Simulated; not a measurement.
# SnScNi2Mn2Pt2Sb2, a composed functional: a self-consistent calculation at fixed positions

Program: an electronic-structure code (development build), plane waves with its own PAW datasets. The cell is a stack of two films. It was generated, and needn't be a real material.

## Input

Lengths are in Å, energies in eV and positions fractional. Keys for the starting density, mixing and convergence are left out.

```yaml
crystal:
  lattice:
    - [4.326205, 0.01202, -0.031093]
    - [-2.152693, 3.84882, 0.016003]
    - [-0.08144, 0.00138, 11.752775]
  atoms:
    - { symbol: Sn, position: [0.543093, 0.169268, 0.118985] }
    - { symbol: Sc, position: [0.88746, 0.851786, 0.274535] }
    - { symbol: Ni, position: [0.219449, 0.506617, 0.198913] }
    - { symbol: Ni, position: [0.878196, 0.836061, 0.038717] }
    - { symbol: Mn, position: [0.273156, 0.526171, 0.370397] }
    - { symbol: Mn, position: [0.608261, 0.194434, 0.684937] }
    - { symbol: Pt, position: [0.592831, 0.183723, 0.446887] }
    - { symbol: Pt, position: [0.948897, 0.871153, 0.759301] }
    - { symbol: Sb, position: [0.266997, 0.52351, 0.599022] }
    - { symbol: Sb, position: [0.587637, 0.179337, 0.911826] }
kpoints:
  mp_grid: { grid: [5, 5, 2], shift: [0.5, 0.0, 0.5] }
magnetization:
  spin_polarized: false
scf:
  occupations: { method: fermi_dirac }
  lower_state_search: "off"
hamiltonian:
  pseudopotentials: { kind: paw }
  xc: { exchange: rpw86, correlation: pbe }
basis:
  ecutwfc: 420
```

## Result

- Free energy: -66079.5772 eV per cell, -6607.9577 eV per atom (its zero depends on the PAW datasets)
- Energy extrapolated to zero smearing: -66079.3258 eV per cell
- Valence electrons: 157
- k-points at the start of the run: 25
- Spin: not polarised

Electrons near each atom are the smooth valence density's integral over a sphere (radii in Å: Sn 1.40, Sc 1.40, Ni 1.38, Mn 1.40, Pt 1.40, Sb 1.40). The spheres may overlap, only waves up to 11 Å⁻¹ are summed, and the values aren't ionic charges.

| Atom | Electrons |
|---|---|
| Sn 1 | 12.55 |
| Sc 2 | 9.66 |
| Ni 3 | 18.05 |
| Ni 4 | 17.49 |
| Mn 5 | 14.91 |
| Mn 6 | 14.52 |
| Pt 7 | 16.80 |
| Pt 8 | 16.81 |
| Sb 9 | 13.10 |
| Sb 10 | 13.19 |

Long-wave Fourier components of the smooth valence density, as its integral over the cell times exp(-iG·r), in electrons:

| h k l | d, Å | Re | Im |
|---|---|---|---|
| 0 0 1 | 11.752 | 0.20 | -10.1 |
| 0 0 2 | 5.876 | -10.1 | -12.2 |
| 0 0 3 | 3.917 | 9.22 | -17.3 |
| 0 1 0 | 3.855 | 2.81 | -8.56 |
| 1 0 0 | 3.781 | -9.32 | 5.23 |
| 1 -1 0 | 3.764 | -7.33 | -0.54 |
| 0 1 1 | 3.663 | 25.6 | 31.1 |
| 0 1 -1 | 3.663 | 13.1 | -9.19 |
| 1 0 -1 | 3.612 | 30.9 | 19.2 |
| 1 -1 -1 | 3.597 | -6.39 | -14.4 |
| 1 0 1 | 3.587 | -5.84 | 16.4 |
| 1 -1 1 | 3.571 | 35.5 | -18.0 |
| 0 1 2 | 3.224 | 8.97 | -3.74 |
| 0 1 -2 | 3.223 | 4.81 | -13.3 |

This state isn't known to be the ground state.
